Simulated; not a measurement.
# Ba2Ni3H2O4, r2SCAN: a self-consistent calculation at fixed positions

Program: an electronic-structure code (development build), plane waves with its own PAW datasets. The cell is a known structure type with other elements put in, at an estimated volume. It was generated, and needn't be a real material.

## Input

Lengths are in Å, energies in eV and positions fractional. Keys for the starting density, mixing and convergence are left out.

```yaml
crystal:
  lattice:
    - [0.0, 4.972571, 0.0]
    - [4.972571, 0.0, 0.0]
    - [2.486286, 2.486286, -6.533905]
  atoms:
    - { symbol: Ba, position: [0.365, 0.365, 0.27] }
    - { symbol: Ba, position: [0.635, 0.635, 0.73] }
    - { symbol: Ni, position: [0.5, 0.0, 0.0] }
    - { symbol: Ni, position: [0.0, 0.5, 0.0] }
    - { symbol: Ni, position: [0.0, 0.0, 0.0] }
    - { symbol: H, position: [0.75, 0.25, 0.5] }
    - { symbol: H, position: [0.25, 0.75, 0.5] }
    - { symbol: O, position: [0.25, 0.25, 0.0] }
    - { symbol: O, position: [0.25, 0.75, 0.0] }
    - { symbol: O, position: [0.75, 0.75, 0.0] }
    - { symbol: O, position: [0.75, 0.25, 0.0] }
kpoints:
  mp_grid: { grid: [4, 4, 3], shift: [0.5, 0.5, 0.0] }
magnetization:
  spin_polarized: false
scf:
  occupations: { method: fermi_dirac, width: 0.1026 }
  lower_state_search: "off"
hamiltonian:
  pseudopotentials: { kind: paw }
  xc: r2scan
basis:
  ecutwfc: 500
```

## Result

- Free energy: -31770.7054 eV per cell, -2888.2459 eV per atom (its zero depends on the PAW datasets)
- Energy extrapolated to zero smearing: -31770.6455 eV per cell
- Valence electrons: 100
- k-points at the start of the run: 16
- Spin: not polarised

Electrons near each atom are the smooth valence density's integral over a sphere (radii in Å: Ba 1.40, Ni 1.38, H 0.66, O 0.95). The spheres may overlap, only waves up to 11 Å⁻¹ are summed, and the values aren't ionic charges.

| Atom | Electrons |
|---|---|
| Ba 1 | 7.49 |
| Ba 2 | 7.49 |
| Ni 3 | 19.69 |
| Ni 4 | 19.69 |
| Ni 5 | 19.74 |
| H 6 | 0.61 |
| H 7 | 0.61 |
| O 8 | 5.99 |
| O 9 | 5.99 |
| O 10 | 5.99 |
| O 11 | 5.99 |

Long-wave Fourier components of the smooth valence density, as its integral over the cell times exp(-iG·r), in electrons:

| h k l | d, Å | Re | Im |
|---|---|---|---|
| 0 0 1 | 6.534 | 68.9 | 0.00 |
| 0 1 0 | 4.647 | 7.61 | 0.00 |
| 0 1 1 | 4.647 | 7.61 | 0.00 |
| 1 0 0 | 4.647 | 7.61 | 0.00 |
| 1 0 1 | 4.647 | 7.61 | 0.00 |
| 1 1 1 | 3.516 | -7.43 | 0.00 |
| 1 -1 0 | 3.516 | -7.43 | 0.00 |
| 0 1 2 | 3.277 | 20.7 | 0.00 |
| 1 0 2 | 3.277 | 20.7 | 0.00 |
| 0 1 -1 | 3.277 | 20.7 | 0.00 |
| 1 0 -1 | 3.277 | 20.7 | 0.00 |
| 0 0 2 | 3.267 | 54.7 | 0.00 |
| 1 1 0 | 3.096 | -12.9 | 0.00 |
| 1 1 2 | 3.096 | -12.9 | 0.00 |

This state isn't known to be the ground state.
